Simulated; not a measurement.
# W, PBE with spin-orbit coupling: a self-consistent calculation at fixed positions

Program: an electronic-structure code (development build), plane waves with its own PAW datasets. The cell matches entry 9006488 of the Crystallography Open Database, at 1.031 times its volume per atom.

## Input

Lengths are in Å, energies in eV and positions fractional. Keys for the starting density, mixing and convergence are left out.

```yaml
crystal:
  lattice:
    - [-1.60294001, 1.60294001, 1.60294001]
    - [1.60294001, -1.60294001, 1.60294001]
    - [1.60294001, 1.60294001, -1.60294001]
  atoms:
    - { symbol: W, position: [0.0, 0.0, 0.0], spin: 1, spin_axis: [0.57735, 0.57735, -0.57735] }
kpoints:
  mp_grid: { grid: [8, 8, 8], shift: [0.0, 0.0, 0.0] }
magnetization:
  noncollinear: true
  spin_orbit: true
scf:
  occupations: { method: fermi_dirac }
hamiltonian:
  pseudopotentials: { kind: paw_fr }
  xc: pbe
basis:
  ecutwfc: 420
```

## Result

- Free energy: -10409.4932 eV per cell, -10409.4932 eV per atom (its zero depends on the PAW datasets)
- Energy extrapolated to zero smearing: -10409.4895 eV per cell
- Valence electrons: 14
- k-points at the start of the run: 65
- Spin: spinor wavefunctions, with every site's spin moment under 0.01 μB

Electrons near each atom are the smooth valence density's integral over a sphere (radii in Å: W 1.40). The spheres may overlap, only waves up to 11 Å⁻¹ are summed, and the values aren't ionic charges.

| Atom | Electrons |
|---|---|
| W 1 | 12.57 |

Long-wave Fourier components of the smooth valence density, as its integral over the cell times exp(-iG·r), in electrons:

| h k l | d, Å | Re | Im |
|---|---|---|---|
| 0 0 1 | 2.267 | 4.88 | 0.00 |
| 0 1 0 | 2.267 | 4.88 | 0.00 |
| 0 1 -1 | 2.267 | 4.88 | 0.00 |
| 1 0 0 | 2.267 | 4.88 | 0.00 |
| 1 0 -1 | 2.267 | 4.88 | 0.00 |
| 1 -1 0 | 2.267 | 4.88 | 0.00 |
| 1 1 -1 | 1.603 | 2.22 | 0.00 |
| 1 -1 1 | 1.603 | 2.22 | 0.00 |
| 1 -1 -1 | 1.603 | 2.22 | 0.00 |
| 0 1 1 | 1.309 | 1.08 | 0.00 |
| 0 1 -2 | 1.309 | 1.08 | 0.00 |
| 0 2 -1 | 1.309 | 1.08 | 0.00 |
| 1 0 1 | 1.309 | 1.08 | 0.00 |
| 1 0 -2 | 1.309 | 1.08 | 0.00 |

This state isn't known to be the ground state.
